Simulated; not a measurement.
# Si2NdCo2, r2SCAN: a self-consistent calculation at fixed positions

Program: an electronic-structure code (development build), plane waves with its own PAW datasets. The cell matches entry 1521865 of the Crystallography Open Database, at 0.978 times its volume per atom.

## Input

Lengths are in Å, energies in eV and positions fractional. Keys for the starting density, mixing and convergence are left out.

```yaml
crystal:
  lattice:
    - [-1.96525832, 1.96525832, 4.91810857]
    - [1.96525832, -1.96525832, 4.91810857]
    - [1.96525832, 1.96525832, -4.91810857]
  atoms:
    - { symbol: Si, position: [0.38, 0.38, 0.0] }
    - { symbol: Si, position: [0.62, 0.62, 0.0] }
    - { symbol: Nd, position: [0.0, 0.0, 0.0], spin: 3.0 }
    - { symbol: Co, position: [0.75, 0.25, 0.5], spin: -3.0 }
    - { symbol: Co, position: [0.25, 0.75, 0.5], spin: 3.0 }
kpoints:
  mp_grid: { grid: [5, 5, 6], shift: [0.0, 0.0, 0.5] }
magnetization:
  spin_polarized: true
scf:
  occupations: { method: fermi_dirac, width: 0.1118 }
hamiltonian:
  pseudopotentials: { kind: paw }
  xc: r2scan
basis:
  ecutwfc: 500
```

## Result

- Free energy: -18889.6929 eV per cell, -3777.9386 eV per atom (its zero depends on the PAW datasets)
- Energy extrapolated to zero smearing: -18889.6386 eV per cell
- Valence electrons: 56
- k-points at the start of the run: 45
- Spin: collinear
- Total spin moment of the cell: about 3.2 μB

Electrons near each atom are the smooth valence density's integral over a sphere (radii in Å: Si 1.40, Nd 1.40, Co 1.39). The spheres may overlap, only waves up to 11 Å⁻¹ are summed, and the values aren't ionic charges. The spin moments are the program's own, from other spheres that don't overlap.

| Atom | Electrons | Spin moment, μB |
|---|---|---|
| Si 1 | 3.81 | -0.01 |
| Si 2 | 3.81 | -0.01 |
| Nd 3 | 11.62 | 3.06 |
| Co 4 | 16.95 | -0.70 |
| Co 5 | 16.95 | 0.72 |

Long-wave Fourier components of the smooth valence density, as its integral over the cell times exp(-iG·r), in electrons:

| h k l | d, Å | Re | Im |
|---|---|---|---|
| 1 1 -1 | 4.918 | -19.7 | 0.00 |
| 0 1 0 | 3.650 | 5.63 | 0.00 |
| 0 1 -1 | 3.650 | 5.63 | 0.00 |
| 1 0 0 | 3.650 | 5.63 | 0.00 |
| 1 0 -1 | 3.650 | 5.63 | 0.00 |
| 0 0 1 | 2.779 | -16.7 | 0.00 |
| 1 -1 0 | 2.779 | -16.7 | 0.00 |
| 1 2 -2 | 2.518 | 5.77 | 0.00 |
| 1 2 -1 | 2.518 | 5.77 | 0.00 |
| 2 1 -1 | 2.518 | 5.77 | 0.00 |
| 2 1 -2 | 2.518 | 5.77 | 0.00 |
| 2 2 -2 | 2.459 | 26.1 | 0.00 |
| 0 2 -1 | 2.420 | 26.9 | 0.00 |
| 1 1 0 | 2.420 | 26.9 | 0.00 |

This state isn't known to be the ground state. An open f shell has many self-consistent states, and a run often ends in a higher one.
